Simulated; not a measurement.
# Ge2BePd2, r2SCAN: a self-consistent calculation at fixed positions

Program: an electronic-structure code (development build), plane waves with its own PAW datasets. The cell is a known structure type with other elements put in, then strained and with its atoms displaced. It was generated, and needn't be a real material.

## Input

Lengths are in Å, energies in eV and positions fractional. Keys for the starting density, mixing and convergence are left out.

```yaml
crystal:
  lattice:
    - [0.033595, 3.890758, -0.008272]
    - [4.117191, 0.033595, 0.097913]
    - [1.963214, 1.971654, -4.666359]
  atoms:
    - { symbol: Ge, position: [0.382517, 0.365832, 0.254958] }
    - { symbol: Ge, position: [0.615277, 0.618774, 0.764871] }
    - { symbol: Be, position: [0.994814, 0.00341, 0.999328] }
    - { symbol: Pd, position: [0.745713, 0.260411, 0.496252] }
    - { symbol: Pd, position: [0.254005, 0.748694, 0.492524] }
kpoints:
  mp_grid: { grid: [5, 5, 4], shift: [0.0, 0.0, 0.5] }
magnetization:
  spin_polarized: false
scf:
  occupations: { method: fermi_dirac }
  lower_state_search: "off"
hamiltonian:
  pseudopotentials: { kind: paw }
  xc: r2scan
basis:
  ecutwfc: 500
```

## Result

- Free energy: -22668.5890 eV per cell, -4533.7178 eV per atom (its zero depends on the PAW datasets)
- Energy extrapolated to zero smearing: -22668.5596 eV per cell
- Valence electrons: 66
- k-points at the start of the run: 50
- Spin: not polarised

Electrons near each atom are the smooth valence density's integral over a sphere (radii in Å: Ge 1.40, Be 1.31, Pd 1.40). The spheres may overlap, only waves up to 11 Å⁻¹ are summed, and the values aren't ionic charges.

| Atom | Electrons |
|---|---|
| Ge 1 | 13.87 |
| Ge 2 | 13.62 |
| Be 3 | 1.18 |
| Pd 4 | 17.81 |
| Pd 5 | 17.77 |

Long-wave Fourier components of the smooth valence density, as its integral over the cell times exp(-iG·r), in electrons:

| h k l | d, Å | Re | Im |
|---|---|---|---|
| 0 0 1 | 4.707 | -28.0 | -1.10 |
| 0 1 0 | 3.837 | -15.6 | -0.73 |
| 0 1 1 | 3.705 | -13.8 | 0.21 |
| 1 0 1 | 3.602 | -13.6 | 0.85 |
| 1 0 0 | 3.589 | -15.8 | -0.08 |
| 1 1 1 | 2.851 | -3.28 | -0.30 |
| 1 -1 0 | 2.803 | -3.18 | -1.41 |
| 0 1 -1 | 2.554 | 12.7 | 1.29 |
| 1 1 0 | 2.471 | 20.4 | -0.48 |
| 1 0 2 | 2.448 | 11.8 | -1.39 |
| 1 -1 1 | 2.447 | 18.8 | 1.32 |
| 0 1 2 | 2.439 | 9.98 | -0.90 |
| 1 0 -1 | 2.437 | 11.7 | 0.73 |
| 1 1 2 | 2.407 | 19.2 | 0.79 |

This state isn't known to be the ground state.
